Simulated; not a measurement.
# Re, r2SCAN: a self-consistent calculation at fixed positions

Program: an electronic-structure code (development build), plane waves with its own PAW datasets. The cell is a known structure type with other elements put in, at an estimated volume. It was generated, and needn't be a real material.

## Input

Lengths are in Å, energies in eV and positions fractional. Keys for the starting density, mixing and convergence are left out.

```yaml
crystal:
  lattice:
    - [-1.636704, 1.636704, 1.347581]
    - [1.636704, -1.636704, 1.347581]
    - [1.636704, 1.636704, -1.347581]
  atoms:
    - { symbol: Re, position: [0.0, 0.0, 0.0] }
kpoints:
  mp_grid: { grid: [8, 8, 8], shift: [0.0, 0.0, 0.0] }
magnetization:
  spin_polarized: false
scf:
  occupations: { method: fermi_dirac }
  lower_state_search: "off"
hamiltonian:
  pseudopotentials: { kind: paw }
  xc: r2scan
basis:
  ecutwfc: 500
```

## Result

- Free energy: -10880.4396 eV per cell, -10880.4396 eV per atom (its zero depends on the PAW datasets)
- Energy extrapolated to zero smearing: -10880.4264 eV per cell
- Valence electrons: 15
- k-points at the start of the run: 59
- Spin: not polarised

Electrons near each atom are the smooth valence density's integral over a sphere (radii in Å: Re 1.40). The spheres may overlap, only waves up to 11 Å⁻¹ are summed, and the values aren't ionic charges.

| Atom | Electrons |
|---|---|
| Re 1 | 14.07 |

Long-wave Fourier components of the smooth valence density, as its integral over the cell times exp(-iG·r), in electrons:

| h k l | d, Å | Re | Im |
|---|---|---|---|
| 0 0 1 | 2.315 | 5.88 | 0.00 |
| 1 -1 0 | 2.315 | 5.88 | 0.00 |
| 0 1 0 | 2.081 | 4.82 | 0.00 |
| 0 1 -1 | 2.081 | 4.82 | 0.00 |
| 1 0 0 | 2.081 | 4.82 | 0.00 |
| 1 0 -1 | 2.081 | 4.82 | 0.00 |
| 1 -1 1 | 1.637 | 2.89 | 0.00 |
| 1 -1 -1 | 1.637 | 2.89 | 0.00 |
| 1 1 -1 | 1.348 | 1.52 | 0.00 |
| 0 1 1 | 1.286 | 1.38 | 0.00 |
| 0 1 -2 | 1.286 | 1.38 | 0.00 |
| 1 0 1 | 1.286 | 1.38 | 0.00 |
| 1 0 -2 | 1.286 | 1.38 | 0.00 |
| 1 -2 0 | 1.286 | 1.38 | 0.00 |

This state isn't known to be the ground state.
